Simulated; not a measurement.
# S4MnAl2, r2SCAN +U: a self-consistent calculation at fixed positions

Program: an electronic-structure code (development build), plane waves with its own PAW datasets. The cell is a known structure type with other elements put in, at an estimated volume. It was generated, and needn't be a real material.

## Input

Lengths are in Å, energies in eV and positions fractional. Keys for the starting density, mixing and convergence are left out.

```yaml
crystal:
  lattice:
    - [0.0, 5.452577, 0.0]
    - [5.452577, 0.0, 0.0]
    - [2.726289, 2.726289, -5.056668]
  atoms:
    - { symbol: S, position: [0.37, 0.38, 0.74] }
    - { symbol: S, position: [0.62, 0.11, 0.26] }
    - { symbol: S, position: [0.89, 0.88, 0.74] }
    - { symbol: S, position: [0.12, 0.63, 0.26] }
    - { symbol: Mn, position: [0.5, 0.5, 0.0] }
    - { symbol: Al, position: [0.75, 0.25, 0.5] }
    - { symbol: Al, position: [0.0, 0.0, 0.0] }
kpoints:
  mp_grid: { grid: [4, 4, 4], shift: [0.0, 0.0, 0.0] }
magnetization:
  spin_polarized: true
scf:
  occupations: { method: fermi_dirac }
hamiltonian:
  pseudopotentials: { kind: paw }
  xc: r2scan
  hubbard:
    projectors: all-electron-ortho-atomic
    sites: [{ species: Mn, l: d, u_eff: 2.08 }]
    double_counting: amf
basis:
  ecutwfc: 500
```

## Result

- Free energy: -8616.5590 eV per cell, -1230.9370 eV per atom (its zero depends on the PAW datasets)
- Energy extrapolated to zero smearing: -8616.5590 eV per cell
- Valence electrons: 45
- k-points at the start of the run: 36 (the crystal's symmetry wasn't imposed)
- Spin: collinear
- Total spin moment of the cell: about 5.0 μB

Electrons near each atom are the smooth valence density's integral over a sphere (radii in Å: S 1.32, Mn 1.40, Al 1.40). The spheres may overlap, only waves up to 11 Å⁻¹ are summed, and the values aren't ionic charges. The spin moments are the program's own, from other spheres that don't overlap.

| Atom | Electrons | Spin moment, μB |
|---|---|---|
| S 1 | 5.48 | 0.04 |
| S 2 | 5.48 | 0.04 |
| S 3 | 5.48 | 0.04 |
| S 4 | 5.48 | 0.04 |
| Mn 5 | 14.22 | 4.12 |
| Al 6 | 2.29 | 0.02 |
| Al 7 | 2.31 | 0.02 |

Eigenvalues of the Hubbard occupation matrices (spin up; spin down):

- Mn 5 3d: 0.98 0.98 0.98 0.99 0.99; 0.03 0.05 0.11 0.11 0.13

Long-wave Fourier components of the smooth valence density, as the integral over the cell of the density times exp(-iG·r), in electrons:

| h k l | d, Å | Re | Im |
|---|---|---|---|
| 0 0 1 | 5.057 | 11.6 | 0.00 |
| 0 1 1 | 4.800 | -10.8 | 0.98 |
| 1 0 1 | 4.800 | -10.8 | -0.98 |
| 0 1 0 | 4.800 | -10.8 | -0.98 |
| 1 0 0 | 4.800 | -10.8 | 0.98 |
| 1 -1 0 | 3.856 | 11.5 | 0.00 |
| 1 1 1 | 3.856 | 11.5 | 0.00 |
| 1 1 2 | 3.066 | 11.4 | -11.1 |
| 1 -1 1 | 3.066 | 11.4 | 11.1 |
| 1 -1 -1 | 3.066 | 11.4 | -11.1 |
| 1 1 0 | 3.066 | 11.4 | 11.1 |
| 0 1 2 | 2.867 | -10.0 | -0.40 |
| 1 0 2 | 2.867 | -10.0 | 0.40 |
| 0 1 -1 | 2.867 | -10.0 | 0.40 |

This state isn't known to be the ground state.
